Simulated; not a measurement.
# NaYbSe2, r2SCAN: a self-consistent calculation at fixed positions

Program: an electronic-structure code (development build), plane waves with its own PAW datasets. The cell is a slab in vacuum. It was generated, and needn't be a real material.

## Input

Lengths are in Å, energies in eV and positions fractional. Keys for the starting density, mixing and convergence are left out.

```yaml
crystal:
  lattice:
    - [4.163178, 0.0, 0.0]
    - [-0.008099, 7.500794, 0.0]
    - [0.0, 0.0, 18.74929941]
  atoms:
    - { symbol: Na, position: [0.839997, 0.979695, 0.45479597] }
    - { symbol: Yb, position: [0.34941, 0.466481, 0.45335027] }
    - { symbol: Se, position: [0.866133, 0.623268, 0.54092581] }
    - { symbol: Se, position: [0.383232, 0.182193, 0.54664973] }
kpoints:
  mp_grid: { grid: [4, 3, 1], shift: [0.5, 0.0, 0.0] }
magnetization:
  spin_polarized: false
scf:
  occupations: { method: methfessel_paxton, width: 0.0122 }
  lower_state_search: standard
hamiltonian:
  pseudopotentials: { kind: paw }
  xc: r2scan
efield:
  axis: 3
  dipole_correction: true
  amplitude: -0.14
basis:
  ecutwfc: 500
```

## Result

- Free energy: -26252.4367 eV per cell, -6563.1092 eV per atom (its zero depends on the PAW datasets)
- Energy extrapolated to zero smearing: -26252.4368 eV per cell
- Valence electrons: 65
- k-points at the start of the run: 6
- Spin: not polarised

Electrons near each atom are the smooth valence density's integral over a sphere (radii in Å: Na 1.40, Yb 1.40, Se 1.40). The spheres may overlap, only waves up to 11 Å⁻¹ are summed, and the values aren't ionic charges.

| Atom | Electrons |
|---|---|
| Na 1 | 8.18 |
| Yb 2 | 21.97 |
| Se 3 | 14.84 |
| Se 4 | 14.78 |

Long-wave Fourier components of the smooth valence density, as its integral over the cell times exp(-iG·r), in electrons:

| h k l | d, Å | Re | Im |
|---|---|---|---|
| 0 0 1 | 18.749 | -61.7 | -0.47 |
| 0 0 2 | 9.375 | 52.5 | 0.86 |
| 0 1 0 | 7.501 | -17.9 | -6.71 |
| 0 1 1 | 6.964 | 17.2 | 9.19 |
| 0 1 -1 | 6.964 | 16.8 | 3.31 |
| 0 0 3 | 6.250 | -39.1 | -1.20 |
| 0 1 2 | 5.857 | -14.9 | -10.4 |
| 0 1 -2 | 5.857 | -14.2 | 0.41 |
| 0 1 3 | 4.801 | 11.4 | 10.1 |
| 0 1 -3 | 4.801 | 10.6 | -3.81 |
| 0 0 4 | 4.687 | 23.6 | 1.46 |
| 1 0 0 | 4.163 | -8.20 | -8.26 |
| 1 0 1 | 4.064 | 5.07 | 9.23 |
| 1 0 -1 | 4.064 | 10.3 | 6.22 |

This state isn't known to be the ground state.
